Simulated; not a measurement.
# La6Si6, r2SCAN: a self-consistent calculation at fixed positions

Program: an electronic-structure code (development build), plane waves with its own PAW datasets. The cell is a known structure type with other elements put in, at an estimated volume. It was generated, and needn't be a real material.

## Input

Lengths are in Å, energies in eV and positions fractional. Keys for the starting density, mixing and convergence are left out.

```yaml
crystal:
  lattice:
    - [3.975824, 6.891127, 0.0]
    - [-7.957555, 0.0, 0.0]
    - [0.0, 0.0, 7.094037]
  atoms:
    - { symbol: La, position: [0.3333, 0.33298, 0.53133] }
    - { symbol: La, position: [0.00029, 0.33325, 0.03133] }
    - { symbol: La, position: [0.99971, 0.66675, 0.53133] }
    - { symbol: La, position: [0.33288, 0.99967, 0.03133] }
    - { symbol: La, position: [0.66712, 0.00033, 0.53133] }
    - { symbol: La, position: [0.6667, 0.66702, 0.03134] }
    - { symbol: Si, position: [0.99938, 0.66633, 0.92227] }
    - { symbol: Si, position: [0.33303, 0.99944, 0.42225] }
    - { symbol: Si, position: [0.66697, 0.00056, 0.92225] }
    - { symbol: Si, position: [0.66639, 0.66701, 0.42226] }
    - { symbol: Si, position: [0.33361, 0.33299, 0.92226] }
    - { symbol: Si, position: [0.00062, 0.33367, 0.42227] }
kpoints:
  mp_grid: { grid: [3, 3, 3], shift: [0.0, 0.0, 0.5] }
magnetization:
  spin_polarized: false
scf:
  occupations: { method: fermi_dirac }
  lower_state_search: "off"
hamiltonian:
  pseudopotentials: { kind: paw }
  xc: r2scan
basis:
  ecutwfc: 500
```

## Result

- Free energy: -41419.2216 eV per cell, -3451.6018 eV per atom (its zero depends on the PAW datasets)
- Energy extrapolated to zero smearing: -41418.9567 eV per cell
- Valence electrons: 90
- k-points at the start of the run: 10
- Spin: not polarised

Electrons near each atom are the smooth valence density's integral over a sphere (radii in Å: La 1.40, Si 1.40). The spheres may overlap, only waves up to 11 Å⁻¹ are summed, and the values aren't ionic charges.

| Atom | Electrons |
|---|---|
| La 1 | 8.34 |
| La 2 | 8.34 |
| La 3 | 8.34 |
| La 4 | 8.34 |
| La 5 | 8.34 |
| La 6 | 8.34 |
| Si 7 | 3.41 |
| Si 8 | 3.41 |
| Si 9 | 3.41 |
| Si 10 | 3.41 |
| Si 11 | 3.41 |
| Si 12 | 3.41 |

Long-wave Fourier components of the smooth valence density, as its integral over the cell times exp(-iG·r), in electrons:

| h k l | d, Å | Re | Im |
|---|---|---|---|
| 0 1 0 | 6.893 | 0.04 | 0.00 |
| 1 0 0 | 6.891 | 0.05 | 0.00 |
| 1 -1 0 | 6.890 | 0.05 | 0.00 |
| 0 1 1 | 4.944 | 0.02 | 0.01 |
| 0 1 -1 | 4.944 | -0.02 | 0.01 |
| 1 0 1 | 4.943 | -0.02 | -0.02 |
| 1 0 -1 | 4.943 | 0.02 | -0.02 |
| 1 -1 1 | 4.943 | 0.02 | 0.01 |
| 1 -1 -1 | 4.943 | -0.02 | 0.01 |
| 1 1 0 | 3.979 | -23.8 | 0.00 |
| 1 -2 0 | 3.979 | -23.8 | 0.00 |
| 2 -1 0 | 3.978 | -23.8 | 0.00 |
| 0 0 2 | 3.547 | 33.8 | -3.14 |
| 1 1 1 | 3.471 | -9.00 | -17.9 |

This state isn't known to be the ground state.
